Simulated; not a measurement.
# NiScB2, a composed functional: a self-consistent calculation at fixed positions

Program: an electronic-structure code (development build), plane waves with its own PAW datasets. The cell is a known structure type with other elements put in, at an estimated volume. It was generated, and needn't be a real material.

## Input

Lengths are in Å, energies in eV and positions fractional. Keys for the starting density, mixing and convergence are left out.

```yaml
crystal:
  lattice:
    - [-3.38945, 0.0, 0.0]
    - [0.0, -2.153693, 2.887273]
    - [0.0, 2.153693, 2.887273]
  atoms:
    - { symbol: Ni, position: [0.5, 0.612, 0.612] }
    - { symbol: Sc, position: [0.0, 0.0, 0.0] }
    - { symbol: B, position: [0.5, 0.149, 0.455] }
    - { symbol: B, position: [0.5, 0.455, 0.149] }
kpoints:
  mp_grid: { grid: [5, 5, 5], shift: [0.0, 0.0, 0.0] }
magnetization:
  spin_polarized: false
scf:
  occupations: { method: tetrahedron }
  lower_state_search: "off"
hamiltonian:
  pseudopotentials: { kind: paw }
  xc: { exchange: r2scan, correlation: pbesol }
basis:
  ecutwfc: 500
```

## Result

- Free energy: -8308.0714 eV per cell, -2077.0178 eV per atom (its zero depends on the PAW datasets)
- Valence electrons: 35
- k-points at the start of the run: 27
- Spin: not polarised

Electrons near each atom are the smooth valence density's integral over a sphere (radii in Å: Ni 1.38, Sc 1.40, B 1.15). The spheres may overlap, only waves up to 11 Å⁻¹ are summed, and the values aren't ionic charges.

| Atom | Electrons |
|---|---|
| Ni 1 | 18.83 |
| Sc 2 | 9.62 |
| B 3 | 3.90 |
| B 4 | 3.90 |

Long-wave Fourier components of the smooth valence density, as its integral over the cell times exp(-iG·r), in electrons:

| h k l | d, Å | Re | Im |
|---|---|---|---|
| 0 0 1 | 3.453 | -4.63 | 7.42 |
| 0 1 0 | 3.453 | -4.63 | 7.42 |
| 1 0 0 | 3.389 | -11.0 | 0.00 |
| 0 1 1 | 2.887 | 5.97 | -11.5 |
| 1 0 1 | 2.419 | 14.6 | -6.67 |
| 1 0 -1 | 2.419 | 14.6 | 6.67 |
| 1 1 0 | 2.419 | 14.6 | -6.67 |
| 1 -1 0 | 2.419 | 14.6 | 6.67 |
| 1 1 1 | 2.198 | 4.04 | 10.2 |
| 1 -1 -1 | 2.198 | 4.04 | -10.2 |
| 0 1 -1 | 2.154 | 15.3 | 0.00 |
| 1 1 -1 | 1.818 | -5.89 | 0.00 |
| 1 -1 1 | 1.818 | -5.89 | 0.00 |
| 0 1 2 | 1.757 | 8.41 | 8.15 |

This state isn't known to be the ground state.
